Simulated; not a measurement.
# Zr3N3KCd4P3, r2SCAN: a self-consistent calculation at fixed positions

Program: an electronic-structure code (development build), plane waves with its own PAW datasets. The cell is a stack of two films. It was generated, and needn't be a real material.

## Input

Lengths are in Å, energies in eV and positions fractional. Keys for the starting density, mixing and convergence are left out.

```yaml
crystal:
  lattice:
    - [3.841998, -0.008035, -0.011582]
    - [-1.927958, 3.331436, 0.002614]
    - [-0.066978, -0.021214, 22.211023]
  atoms:
    - { symbol: Zr, position: [0.590837, 0.502446, 0.06187] }
    - { symbol: Zr, position: [0.880157, 0.157196, 0.161108] }
    - { symbol: Zr, position: [0.274147, 0.834601, 0.240865] }
    - { symbol: "N", position: [0.87962, 0.090349, 0.026231] }
    - { symbol: "N", position: [0.191797, 0.753161, 0.113413] }
    - { symbol: "N", position: [0.554652, 0.423216, 0.200113] }
    - { symbol: K, position: [0.27793, 0.025921, 0.6038] }
    - { symbol: Cd, position: [0.993106, 0.360019, 0.43162] }
    - { symbol: Cd, position: [0.634654, 0.770389, 0.758475] }
    - { symbol: Cd, position: [0.981191, 0.345576, 0.883008] }
    - { symbol: Cd, position: [0.746939, 0.894458, 0.317496] }
    - { symbol: P, position: [0.993016, 0.37929, 0.725154] }
    - { symbol: P, position: [0.690555, 0.764338, 0.468865] }
    - { symbol: P, position: [0.709915, 0.802909, 0.946318] }
kpoints:
  mp_grid: { grid: [5, 5, 1], shift: [0.0, 0.0, 0.5] }
magnetization:
  spin_polarized: false
scf:
  occupations: { method: fermi_dirac }
  lower_state_search: "off"
hamiltonian:
  pseudopotentials: { kind: paw }
  xc: r2scan
basis:
  ecutwfc: 500
```

## Result

- Free energy: -50632.8612 eV per cell, -3616.6329 eV per atom (its zero depends on the PAW datasets)
- Energy extrapolated to zero smearing: -50632.7579 eV per cell
- Valence electrons: 155
- k-points at the start of the run: 13
- Spin: not polarised

Electrons near each atom are the smooth valence density's integral over a sphere (radii in Å: Zr 1.40, N 1.02, K 1.40, Cd 1.40, P 1.39). The spheres may overlap, only waves up to 11 Å⁻¹ are summed, and the values aren't ionic charges.

| Atom | Electrons |
|---|---|
| Zr 1 | 9.96 |
| Zr 2 | 10.32 |
| Zr 3 | 10.39 |
| N 4 | 4.80 |
| N 5 | 4.83 |
| N 6 | 4.90 |
| K 7 | 7.82 |
| Cd 8 | 19.11 |
| Cd 9 | 19.18 |
| Cd 10 | 18.78 |
| Cd 11 | 18.94 |
| P 12 | 4.89 |
| P 13 | 4.77 |
| P 14 | 4.59 |

Long-wave Fourier components of the smooth valence density, as its integral over the cell times exp(-iG·r), in electrons:

| h k l | d, Å | Re | Im |
|---|---|---|---|
| 0 0 1 | 22.211 | 9.64 | -17.4 |
| 0 0 2 | 11.105 | -18.5 | 17.0 |
| 0 0 3 | 7.404 | -8.04 | -14.9 |
| 0 0 4 | 5.553 | 0.02 | 5.23 |
| 0 0 5 | 4.442 | -7.59 | -4.93 |
| 0 0 6 | 3.702 | -28.1 | 3.91 |
| 1 -1 0 | 3.333 | -0.88 | 41.9 |
| 0 1 0 | 3.327 | 1.12 | 2.32 |
| 1 0 0 | 3.321 | 17.6 | 27.9 |
| 1 -1 -1 | 3.299 | 4.42 | -2.22 |
| 1 -1 1 | 3.294 | -0.69 | 2.65 |
| 0 1 -1 | 3.292 | -8.19 | 6.53 |
| 0 1 1 | 3.290 | -7.07 | -12.6 |
| 1 0 -1 | 3.288 | -4.47 | 7.96 |

This state isn't known to be the ground state.
